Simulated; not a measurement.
# O6H6Y2, r2SCAN: a self-consistent calculation at fixed positions

Program: an electronic-structure code (development build), plane waves with its own PAW datasets. The cell is a crystal's, with a point defect. It was generated, and needn't be a real material.

## Input

Lengths are in Å, energies in eV and positions fractional. Keys for the starting density, mixing and convergence are left out.

```yaml
crystal:
  lattice:
    - [6.270101, 0.076339, -0.106546]
    - [-3.068939, 5.457392, 0.107959]
    - [-0.06031, 0.035743, 3.468932]
  atoms:
    - { symbol: O, position: [0.386888, 0.326793, 0.242879] }
    - { symbol: O, position: [0.085837, 0.394993, 0.733756] }
    - { symbol: O, position: [0.698217, 0.085933, 0.268229] }
    - { symbol: O, position: [0.610055, 0.68911, 0.753154] }
    - { symbol: O, position: [0.904248, 0.596262, 0.259561] }
    - { symbol: O, position: [0.312975, 0.940858, 0.743011] }
    - { symbol: H, position: [0.260876, 0.155797, 0.279026] }
    - { symbol: H, position: [0.113417, 0.259221, 0.783533] }
    - { symbol: H, position: [0.857242, 0.140902, 0.235223] }
    - { symbol: H, position: [0.736956, 0.848965, 0.721896] }
    - { symbol: H, position: [0.879871, 0.741409, 0.248485] }
    - { symbol: H, position: [0.164893, 0.887532, 0.74024] }
    - { symbol: "Y", position: [0.342798, 0.676816, 0.251995] }
    - { symbol: "Y", position: [0.649364, 0.310483, 0.725334] }
kpoints:
  mp_grid: { grid: [3, 4, 5], shift: [0.0, 0.0, 0.5] }
magnetization:
  spin_polarized: false
scf:
  occupations: { method: fermi_dirac }
  lower_state_search: "off"
hamiltonian:
  pseudopotentials: { kind: paw }
  xc: r2scan
basis:
  ecutwfc: 500
```

## Result

- Free energy: -11239.0935 eV per cell, -802.7924 eV per atom (its zero depends on the PAW datasets)
- Energy extrapolated to zero smearing: -11239.0935 eV per cell
- Valence electrons: 64
- k-points at the start of the run: 31
- Spin: not polarised

Electrons near each atom are the smooth valence density's integral over a sphere (radii in Å: O 0.95, H 0.66, Y 1.40). The spheres may overlap, only waves up to 11 Å⁻¹ are summed, and the values aren't ionic charges.

| Atom | Electrons |
|---|---|
| O 1 | 5.90 |
| O 2 | 5.90 |
| O 3 | 6.00 |
| O 4 | 5.93 |
| O 5 | 5.86 |
| O 6 | 6.07 |
| H 7 | 1.02 |
| H 8 | 1.10 |
| H 9 | 1.27 |
| H 10 | 1.15 |
| H 11 | 1.01 |
| H 12 | 1.54 |
| Y 13 | 8.80 |
| Y 14 | 8.87 |

Long-wave Fourier components of the smooth valence density, as its integral over the cell times exp(-iG·r), in electrons:

| h k l | d, Å | Re | Im |
|---|---|---|---|
| 1 0 0 | 5.502 | -10.8 | 0.11 |
| 0 1 0 | 5.493 | -8.81 | -1.25 |
| 1 -1 0 | 5.386 | -8.81 | 0.35 |
| 0 0 1 | 3.467 | -2.35 | -0.02 |
| 1 1 0 | 3.196 | -0.92 | -0.04 |
| 2 -1 0 | 3.133 | -0.57 | -0.43 |
| 1 -2 0 | 3.128 | -1.28 | -1.82 |
| 1 -1 -1 | 2.970 | -0.91 | 0.45 |
| 1 0 -1 | 2.960 | 0.41 | -0.42 |
| 0 1 1 | 2.960 | 2.03 | 2.17 |
| 1 0 1 | 2.907 | -0.31 | -1.34 |
| 0 1 -1 | 2.905 | -1.80 | -0.63 |
| 1 -1 1 | 2.863 | 3.51 | 0.25 |
| 2 0 0 | 2.751 | -6.11 | 0.57 |

This state isn't known to be the ground state.
